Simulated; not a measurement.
# NaN3Fe2, PBE with spin-orbit coupling: a self-consistent calculation at fixed positions

Program: an electronic-structure code (development build), plane waves with its own PAW datasets. The cell is a known structure type with other elements put in, at an estimated volume. It was generated, and needn't be a real material.

## Input

Lengths are in Å, energies in eV and positions fractional. Keys for the starting density, mixing and convergence are left out.

```yaml
crystal:
  lattice:
    - [3.123422, 0.0, 0.0]
    - [-1.561711, 2.704963, 0.0]
    - [0.0, 0.0, 7.97308]
  atoms:
    - { symbol: Na, position: [0.0, 0.0, 0.5] }
    - { symbol: "N", position: [0.33333, 0.66667, 0.665] }
    - { symbol: "N", position: [0.66667, 0.33333, 0.335] }
    - { symbol: "N", position: [0.0, 0.0, 0.0] }
    - { symbol: Fe, position: [0.33333, 0.66667, 0.1647], spin: 4, spin_axis: [-0.3024, -0.90457, 0.3005] }
    - { symbol: Fe, position: [0.66667, 0.33333, 0.8353], spin: 4, spin_axis: [-0.3024, -0.90457, 0.3005] }
kpoints:
  mp_grid: { grid: [7, 7, 3], shift: [0.0, 0.0, 0.5] }
magnetization:
  noncollinear: true
  spin_orbit: true
scf:
  occupations: { method: fermi_dirac }
hamiltonian:
  pseudopotentials: { kind: paw_fr }
  xc: pbe
basis:
  ecutwfc: 420
```

## Result

- Free energy: -11595.3278 eV per cell, -1932.5546 eV per atom (its zero depends on the PAW datasets)
- Energy extrapolated to zero smearing: -11595.2424 eV per cell
- Valence electrons: 56
- k-points at the start of the run: 74
- Spin: spinor wavefunctions
- Total spin moment of the cell: about (-1.8, -5.3, 1.8) μB

Electrons near each atom are the smooth valence density's integral over a sphere (radii in Å: Na 1.40, N 1.02, Fe 1.40). The spheres may overlap, only waves up to 11 Å⁻¹ are summed, and the values aren't ionic charges. The spin moments are the program's own, under a smooth weight round each atom that overlaps its neighbours', so an atom can show some of a neighbour's spin and they needn't add up to the total.

| Atom | Electrons | Spin moment (x, y, z), μB |
|---|---|---|
| Na 1 | 8.91 | 0.01, 0.02, -0.01 |
| N 2 | 4.54 | 0.03, 0.10, -0.03 |
| N 3 | 4.54 | 0.03, 0.10, -0.03 |
| N 4 | 4.68 | -0.12, -0.37, 0.12 |
| Fe 5 | 15.30 | -0.88, -2.62, 0.87 |
| Fe 6 | 15.30 | -0.88, -2.62, 0.87 |

Long-wave Fourier components of the smooth valence density, as its integral over the cell times exp(-iG·r), in electrons:

| h k l | d, Å | Re | Im |
|---|---|---|---|
| 0 0 1 | 7.973 | 6.74 | 0.00 |
| 0 0 2 | 3.986 | -4.73 | 0.00 |
| 0 1 0 | 2.705 | -4.20 | 0.00 |
| 1 0 0 | 2.705 | -4.20 | 0.00 |
| 1 -1 0 | 2.705 | -4.20 | 0.00 |
| 0 0 3 | 2.658 | -18.3 | 0.00 |
| 0 1 1 | 2.562 | 3.87 | 0.00 |
| 0 1 -1 | 2.562 | -18.0 | 0.00 |
| 1 0 1 | 2.562 | -18.0 | 0.00 |
| 1 0 -1 | 2.562 | 3.87 | 0.00 |
| 1 -1 1 | 2.562 | 3.87 | 0.00 |
| 1 -1 -1 | 2.562 | -18.0 | 0.00 |
| 0 1 2 | 2.238 | 31.4 | 0.00 |
| 0 1 -2 | 2.238 | -3.95 | 0.00 |

This state isn't known to be the ground state.
